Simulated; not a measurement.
# HW2C2, r2SCAN: a self-consistent calculation at fixed positions

Program: an electronic-structure code (development build), plane waves with its own PAW datasets. The cell is a stack of two films. It was generated, and needn't be a real material.

## Input

Lengths are in Å, energies in eV and positions fractional. Keys for the starting density, mixing and convergence are left out.

```yaml
crystal:
  lattice:
    - [2.491155, 0.018773, -0.006759]
    - [0.356211, 2.391236, 0.012752]
    - [-0.024752, 0.052007, 9.068905]
  atoms:
    - { symbol: H, position: [0.408785, 0.807205, 0.051973] }
    - { symbol: W, position: [0.799567, 0.474358, 0.216408] }
    - { symbol: W, position: [0.308568, 0.515687, 0.612888] }
    - { symbol: C, position: [0.838191, 0.988684, 0.472386] }
    - { symbol: C, position: [0.282711, 0.055369, 0.881902] }
kpoints:
  mp_grid: { grid: [7, 7, 2], shift: [0.5, 0.0, 0.0] }
magnetization:
  spin_polarized: false
scf:
  occupations: { method: fermi_dirac }
  lower_state_search: "off"
hamiltonian:
  pseudopotentials: { kind: paw }
  xc: r2scan
basis:
  ecutwfc: 500
```

## Result

- Free energy: -21302.2027 eV per cell, -4260.4405 eV per atom (its zero depends on the PAW datasets)
- Energy extrapolated to zero smearing: -21302.1640 eV per cell
- Valence electrons: 37
- k-points at the start of the run: 50
- Spin: not polarised

Electrons near each atom are the smooth valence density's integral over a sphere (radii in Å: H 0.66, W 1.40, C 1.06). The spheres may overlap, only waves up to 11 Å⁻¹ are summed, and the values aren't ionic charges.

| Atom | Electrons |
|---|---|
| H 1 | 0.62 |
| W 2 | 12.97 |
| W 3 | 13.51 |
| C 4 | 3.96 |
| C 5 | 3.10 |

Long-wave Fourier components of the smooth valence density, as its integral over the cell times exp(-iG·r), in electrons:

| h k l | d, Å | Re | Im |
|---|---|---|---|
| 0 0 1 | 9.068 | -7.13 | -2.63 |
| 0 0 2 | 4.534 | -4.00 | -10.8 |
| 0 0 3 | 3.023 | -3.58 | 12.5 |
| 1 0 0 | 2.461 | -0.20 | -0.36 |
| 0 1 0 | 2.388 | -7.22 | -0.20 |
| 1 0 -1 | 2.380 | -9.10 | 5.09 |
| 1 0 1 | 2.371 | 9.53 | -0.94 |
| 0 1 1 | 2.316 | 1.79 | 1.58 |
| 0 1 -1 | 2.303 | 2.95 | -2.74 |
| 0 0 4 | 2.267 | -1.42 | 3.06 |
| 1 0 -2 | 2.170 | 0.66 | -5.15 |
| 1 0 2 | 2.157 | -2.91 | -2.42 |
| 0 1 2 | 2.123 | 5.59 | 8.75 |
| 0 1 -2 | 2.103 | 3.89 | -6.38 |

This state isn't known to be the ground state.
